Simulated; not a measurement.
# LaSn6Nb6, r2SCAN: a self-consistent calculation at fixed positions

Program: an electronic-structure code (development build), plane waves with its own PAW datasets. The cell is a known structure type with other elements put in, at an estimated volume. It was generated, and needn't be a real material.

## Input

Lengths are in Å, energies in eV and positions fractional. Keys for the starting density, mixing and convergence are left out.

```yaml
crystal:
  lattice:
    - [5.724897, 0.0, 0.0]
    - [-2.862449, 4.95791, 0.0]
    - [0.0, 0.0, 9.472347]
  atoms:
    - { symbol: La, position: [0.0, 0.0, 0.0] }
    - { symbol: Sn, position: [0.3333, 0.6667, 0.5] }
    - { symbol: Sn, position: [0.6666, 0.3333, 0.5] }
    - { symbol: Sn, position: [0.3333, 0.6667, 0.0] }
    - { symbol: Sn, position: [0.6666, 0.3333, 0.0] }
    - { symbol: Sn, position: [0.0, 0.0, 0.33003] }
    - { symbol: Sn, position: [0.0, 0.0, 0.66997] }
    - { symbol: Nb, position: [0.0, 0.5, 0.24932] }
    - { symbol: Nb, position: [0.5, 0.0, 0.24932] }
    - { symbol: Nb, position: [0.5, 0.5, 0.24932] }
    - { symbol: Nb, position: [0.5, 0.0, 0.75068] }
    - { symbol: Nb, position: [0.0, 0.5, 0.75068] }
    - { symbol: Nb, position: [0.5, 0.5, 0.75068] }
kpoints:
  mp_grid: { grid: [4, 4, 2], shift: [0.0, 0.0, 0.5] }
magnetization:
  spin_polarized: false
scf:
  occupations: { method: gaussian, width: 0.0751 }
  lower_state_search: "off"
hamiltonian:
  pseudopotentials: { kind: paw }
  xc: r2scan
basis:
  ecutwfc: 500
```

## Result

- Free energy: -69882.5189 eV per cell, -5375.5784 eV per atom (its zero depends on the PAW datasets)
- Energy extrapolated to zero smearing: -69882.5131 eV per cell
- Valence electrons: 173
- k-points at the start of the run: 7
- Spin: not polarised

Electrons near each atom are the smooth valence density's integral over a sphere (radii in Å: La 1.40, Sn 1.40, Nb 1.40). The spheres may overlap, only waves up to 11 Å⁻¹ are summed, and the values aren't ionic charges.

| Atom | Electrons |
|---|---|
| La 1 | 8.30 |
| Sn 2 | 12.46 |
| Sn 3 | 12.46 |
| Sn 4 | 12.59 |
| Sn 5 | 12.59 |
| Sn 6 | 12.43 |
| Sn 7 | 12.43 |
| Nb 8 | 11.44 |
| Nb 9 | 11.44 |
| Nb 10 | 11.44 |
| Nb 11 | 11.44 |
| Nb 12 | 11.44 |
| Nb 13 | 11.44 |

Long-wave Fourier components of the smooth valence density, as its integral over the cell times exp(-iG·r), in electrons:

| h k l | d, Å | Re | Im |
|---|---|---|---|
| 0 0 1 | 9.472 | -2.53 | 0.00 |
| 0 1 0 | 4.958 | -12.7 | 0.00 |
| 1 0 0 | 4.958 | -12.7 | -0.01 |
| 1 -1 0 | 4.958 | -12.7 | -0.01 |
| 0 0 2 | 4.736 | -19.8 | 0.00 |
| 0 1 1 | 4.393 | -3.70 | 0.00 |
| 0 1 -1 | 4.393 | -3.70 | 0.00 |
| 1 0 1 | 4.393 | -3.70 | 0.00 |
| 1 0 -1 | 4.393 | -3.70 | 0.00 |
| 1 -1 1 | 4.393 | -3.70 | 0.00 |
| 1 -1 -1 | 4.393 | -3.70 | 0.00 |
| 0 1 2 | 3.425 | -7.44 | 0.00 |
| 0 1 -2 | 3.425 | -7.44 | 0.00 |
| 1 0 2 | 3.425 | -7.45 | -0.01 |

This state isn't known to be the ground state.
